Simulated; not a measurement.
# KTiB2O6, PBE: a self-consistent calculation at fixed positions

Program: an electronic-structure code (development build), plane waves with its own PAW datasets. The cell is a known structure type with other elements put in, at an estimated volume. It was generated, and needn't be a real material.

## Input

Lengths are in Å, energies in eV and positions fractional. Keys for the starting density, mixing and convergence are left out.

```yaml
crystal:
  lattice:
    - [2.51049, 4.348295, 0.0]
    - [-2.51049, 4.348295, 0.0]
    - [-2.51049, 1.449428, 5.461991]
  atoms:
    - { symbol: K, position: [0.0, 0.0, 0.0] }
    - { symbol: Ti, position: [0.5, 0.0, 0.5] }
    - { symbol: B, position: [0.7658, 0.4684, 0.2974] }
    - { symbol: B, position: [0.2342, 0.5316, 0.7026] }
    - { symbol: O, position: [0.0767, 0.2869, 0.2905] }
    - { symbol: O, position: [0.6364, 0.7862, 0.2905] }
    - { symbol: O, position: [0.5774, 0.3459, 0.2905] }
    - { symbol: O, position: [0.9233, 0.7131, 0.7095] }
    - { symbol: O, position: [0.3636, 0.2138, 0.7095] }
    - { symbol: O, position: [0.4226, 0.6541, 0.7095] }
kpoints:
  mp_grid: { grid: [4, 5, 4], shift: [0.5, 0.5, 0.5] }
magnetization:
  spin_polarized: false
scf:
  occupations: { method: fermi_dirac, width: 0.0171 }
  lower_state_search: "off"
hamiltonian:
  pseudopotentials: { kind: paw }
  xc: pbe
basis:
  ecutwfc: 420
```

## Result

- Free energy: -7762.5851 eV per cell, -776.2585 eV per atom (its zero depends on the PAW datasets)
- Energy extrapolated to zero smearing: -7762.5821 eV per cell
- Valence electrons: 63
- k-points at the start of the run: 40
- Spin: not polarised

Electrons near each atom are the smooth valence density's integral over a sphere (radii in Å: K 1.40, Ti 1.40, B 1.15, O 0.95). The spheres may overlap, only waves up to 11 Å⁻¹ are summed, and the values aren't ionic charges.

| Atom | Electrons |
|---|---|
| K 1 | 7.85 |
| Ti 2 | 12.17 |
| B 3 | 5.38 |
| B 4 | 5.38 |
| O 5 | 5.85 |
| O 6 | 5.85 |
| O 7 | 5.85 |
| O 8 | 5.85 |
| O 9 | 5.85 |
| O 10 | 5.85 |

Long-wave Fourier components of the smooth valence density, as its integral over the cell times exp(-iG·r), in electrons:

| h k l | d, Å | Re | Im |
|---|---|---|---|
| 0 0 1 | 5.462 | -12.2 | 0.00 |
| 0 1 1 | 4.203 | -8.88 | 0.00 |
| 1 1 0 | 4.203 | -8.87 | 0.00 |
| 1 0 0 | 4.203 | -8.87 | 0.00 |
| 0 1 0 | 3.841 | 5.54 | 0.00 |
| 1 0 -1 | 3.841 | 5.54 | 0.00 |
| 1 1 1 | 3.841 | 5.54 | 0.00 |
| 1 1 -1 | 2.982 | 22.3 | 0.00 |
| 0 1 2 | 2.982 | 22.3 | 0.00 |
| 1 0 1 | 2.982 | 22.3 | 0.00 |
| 0 0 2 | 2.731 | -12.5 | 0.00 |
| 0 1 -1 | 2.617 | 6.63 | 0.00 |
| 1 0 -2 | 2.617 | 6.63 | 0.00 |
| 1 1 2 | 2.617 | 6.63 | 0.00 |

This state isn't known to be the ground state.
